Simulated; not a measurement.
# O2Re2Te, r2SCAN: a self-consistent calculation at fixed positions

Program: an electronic-structure code (development build), plane waves with its own PAW datasets. The cell is a known structure type with other elements put in, then strained and with its atoms displaced. It was generated, and needn't be a real material.

## Input

Lengths are in Å, energies in eV and positions fractional. Keys for the starting density, mixing and convergence are left out.

```yaml
crystal:
  lattice:
    - [-0.05224, 3.641143, 0.035021]
    - [3.564938, -0.05224, -0.118367]
    - [1.943669, 1.739029, -5.958361]
  atoms:
    - { symbol: O, position: [0.193332, 0.795044, 0.529163] }
    - { symbol: O, position: [0.768889, 0.248052, 0.474206] }
    - { symbol: Re, position: [0.364627, 0.376601, 0.329415] }
    - { symbol: Re, position: [0.744076, 0.618297, 0.666858] }
    - { symbol: Te, position: [0.996151, 0.013439, 0.956368] }
kpoints:
  mp_grid: { grid: [5, 5, 3], shift: [0.5, 0.5, 0.0] }
magnetization:
  spin_polarized: false
scf:
  occupations: { method: fermi_dirac }
  lower_state_search: "off"
hamiltonian:
  pseudopotentials: { kind: paw }
  xc: r2scan
basis:
  ecutwfc: 500
```

## Result

- Free energy: -29885.0981 eV per cell, -5977.0196 eV per atom (its zero depends on the PAW datasets)
- Energy extrapolated to zero smearing: -29885.0284 eV per cell
- Valence electrons: 58
- k-points at the start of the run: 38
- Spin: not polarised

Electrons near each atom are the smooth valence density's integral over a sphere (radii in Å: O 0.95, Re 1.40, Te 1.40). The spheres may overlap, only waves up to 11 Å⁻¹ are summed, and the values aren't ionic charges.

| Atom | Electrons |
|---|---|
| O 1 | 6.06 |
| O 2 | 5.85 |
| Re 3 | 13.74 |
| Re 4 | 14.52 |
| Te 5 | 14.13 |

Long-wave Fourier components of the smooth valence density, as its integral over the cell times exp(-iG·r), in electrons:

| h k l | d, Å | Re | Im |
|---|---|---|---|
| 0 0 1 | 5.907 | -9.95 | 3.65 |
| 1 0 0 | 3.495 | 6.20 | 2.96 |
| 0 1 1 | 3.469 | 2.75 | 2.29 |
| 1 0 1 | 3.461 | -1.80 | 6.94 |
| 0 1 0 | 3.348 | -1.61 | -1.32 |
| 0 0 2 | 2.953 | 7.68 | 4.49 |
| 0 1 2 | 2.729 | 25.6 | 3.77 |
| 1 0 -1 | 2.696 | 18.6 | -7.62 |
| 1 0 2 | 2.650 | 19.4 | -0.04 |
| 1 -1 0 | 2.581 | 12.7 | -5.47 |
| 0 1 -1 | 2.559 | 20.7 | -2.75 |
| 1 1 1 | 2.509 | 12.7 | -2.32 |
| 1 -1 -1 | 2.418 | 3.94 | 4.23 |
| 1 1 2 | 2.338 | 6.57 | 5.33 |

This state isn't known to be the ground state.
